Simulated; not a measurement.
# RbF3V, HSE06: a self-consistent calculation at fixed positions

Program: an electronic-structure code (development build), plane waves with its own PAW datasets. The cell is strained, with displaced atoms. It was generated, and needn't be a real material.

## Input

Lengths are in Å, energies in eV and positions fractional. Keys for the starting density, mixing and convergence are left out.

```yaml
crystal:
  lattice:
    - [4.17257, -0.160185, 0.058262]
    - [-0.160185, 4.176244, 0.165636]
    - [0.058262, 0.165636, 4.297553]
  atoms:
    - { symbol: Rb, position: [0.975639, 0.990376, 0.020677] }
    - { symbol: F, position: [0.512074, 0.494162, 0.014054] }
    - { symbol: F, position: [0.000689, 0.515574, 0.507892] }
    - { symbol: F, position: [0.490354, 0.997139, 0.510774] }
    - { symbol: V, position: [0.504081, 0.480135, 0.512806], spin: 2.0 }
kpoints:
  mp_grid: { grid: [3, 3, 3], shift: [0, 0, 0] }
magnetization:
  spin_polarized: true
scf:
  occupations: { method: fermi_dirac, width: 0.1485 }
hamiltonian:
  pseudopotentials: { kind: paw }
  xc: hse06
basis:
  ecutwfc: 420
```

## Result

- Free energy: -8611.8969 eV per cell, -1722.3794 eV per atom (its zero depends on the PAW datasets)
- Energy extrapolated to zero smearing: -8611.8969 eV per cell
- Valence electrons: 43
- k-points at the start of the run: 14
- Spin: collinear
- Total spin moment of the cell: about 3.0 μB

Electrons near each atom are the smooth valence density's integral over a sphere (radii in Å: Rb 1.40, F 0.96, V 1.40). The spheres may overlap, only waves up to 11 Å⁻¹ are summed, and the values aren't ionic charges. The spin moments are the program's own, from other spheres that don't overlap.

| Atom | Electrons | Spin moment, μB |
|---|---|---|
| Rb 1 | 7.49 | 0.00 |
| F 2 | 6.76 | 0.02 |
| F 3 | 6.77 | 0.03 |
| F 4 | 6.78 | 0.03 |
| V 5 | 12.14 | 2.23 |

Long-wave Fourier components of the smooth valence density, as its integral over the cell times exp(-iG·r), in electrons:

| h k l | d, Å | Re | Im |
|---|---|---|---|
| 0 0 1 | 4.286 | -10.5 | 0.23 |
| 1 0 0 | 4.162 | -10.5 | 1.21 |
| 0 1 0 | 4.157 | -10.3 | -0.40 |
| 0 1 1 | 3.111 | 7.22 | -0.17 |
| 1 -1 0 | 3.064 | 7.04 | -2.29 |
| 1 0 1 | 3.035 | 7.12 | 0.38 |
| 1 0 -1 | 2.939 | 6.62 | 1.97 |
| 0 1 -1 | 2.872 | 6.45 | 1.00 |
| 1 1 0 | 2.832 | 6.44 | 1.53 |
| 1 -1 -1 | 2.535 | 10.6 | 2.39 |
| 1 -1 1 | 2.452 | 10.5 | 0.68 |
| 1 1 1 | 2.450 | 10.3 | -1.19 |
| 1 1 -1 | 2.284 | 9.50 | 0.31 |
| 0 0 2 | 2.143 | 21.2 | -3.36 |

This state isn't known to be the ground state. A hybrid can settle in a wrong state on a partly filled d or f shell, so these values are doubtful.
